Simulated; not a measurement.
# Pr2O4, r2SCAN: a self-consistent calculation at fixed positions

Program: an electronic-structure code (development build), plane waves with its own PAW datasets. The cell is a known structure type with other elements put in, at an estimated volume. It was generated, and needn't be a real material.

## Input

Lengths are in Å, energies in eV and positions fractional. Keys for the starting density, mixing and convergence are left out.

```yaml
crystal:
  lattice:
    - [2.64574668, 2.64574668, 0.0]
    - [-2.64574668, 2.64574668, 0.0]
    - [0.0, 0.0, 5.29149336]
  atoms:
    - { symbol: Pr, position: [0.0, 0.0, 0.0], spin: 1.0 }
    - { symbol: Pr, position: [0.5, 0.5, 0.5], spin: 1.0 }
    - { symbol: O, position: [0.5, 0.0, 0.25] }
    - { symbol: O, position: [0.0, 0.5, 0.75] }
    - { symbol: O, position: [0.5, 0.0, 0.75] }
    - { symbol: O, position: [0.0, 0.5, 0.25] }
kpoints:
  mp_grid: { grid: [5, 5, 4], shift: [0.0, 0.0, 0.0] }
magnetization:
  spin_polarized: true
scf:
  occupations: { method: fermi_dirac }
hamiltonian:
  pseudopotentials: { kind: paw }
  xc: r2scan
basis:
  ecutwfc: 500
```

## Result

- Free energy: -16181.4070 eV per cell, -2696.9012 eV per atom (its zero depends on the PAW datasets)
- Energy extrapolated to zero smearing: -16181.3863 eV per cell
- Valence electrons: 50
- k-points at the start of the run: 51 (the crystal's symmetry wasn't imposed)
- Spin: collinear
- Total spin moment of the cell: about 2.0 μB

Electrons near each atom are the smooth valence density's integral over a sphere (radii in Å: Pr 1.40, O 0.95). The spheres may overlap, only waves up to 11 Å⁻¹ are summed, and the values aren't ionic charges. The spin moments are the program's own, from other spheres that don't overlap.

| Atom | Electrons | Spin moment, μB |
|---|---|---|
| Pr 1 | 10.64 | 1.13 |
| Pr 2 | 10.64 | 1.13 |
| O 3 | 5.76 | -0.10 |
| O 4 | 5.76 | -0.10 |
| O 5 | 5.76 | -0.10 |
| O 6 | 5.76 | -0.10 |

Long-wave Fourier components of the smooth valence density, as its integral over the cell times exp(-iG·r), in electrons:

| h k l | d, Å | Re | Im |
|---|---|---|---|
| 0 1 1 | 3.055 | 11.4 | 0.00 |
| 0 1 -1 | 3.055 | 11.4 | 0.00 |
| 1 0 1 | 3.055 | 11.4 | 0.00 |
| 1 0 -1 | 3.055 | 11.4 | 0.00 |
| 0 0 2 | 2.646 | -7.61 | 0.00 |
| 1 1 0 | 2.646 | -7.60 | 0.00 |
| 1 -1 0 | 2.646 | -7.63 | 0.00 |
| 0 2 0 | 1.871 | 14.7 | 0.00 |
| 1 1 2 | 1.871 | 14.7 | 0.00 |
| 1 1 -2 | 1.871 | 14.7 | 0.00 |
| 1 -1 2 | 1.871 | 14.7 | 0.00 |
| 1 -1 -2 | 1.871 | 14.7 | 0.00 |
| 2 0 0 | 1.871 | 14.7 | 0.00 |
| 0 1 3 | 1.595 | 1.55 | 0.00 |

This state isn't known to be the ground state. An open f shell has many self-consistent states, and a run often ends in a higher one.
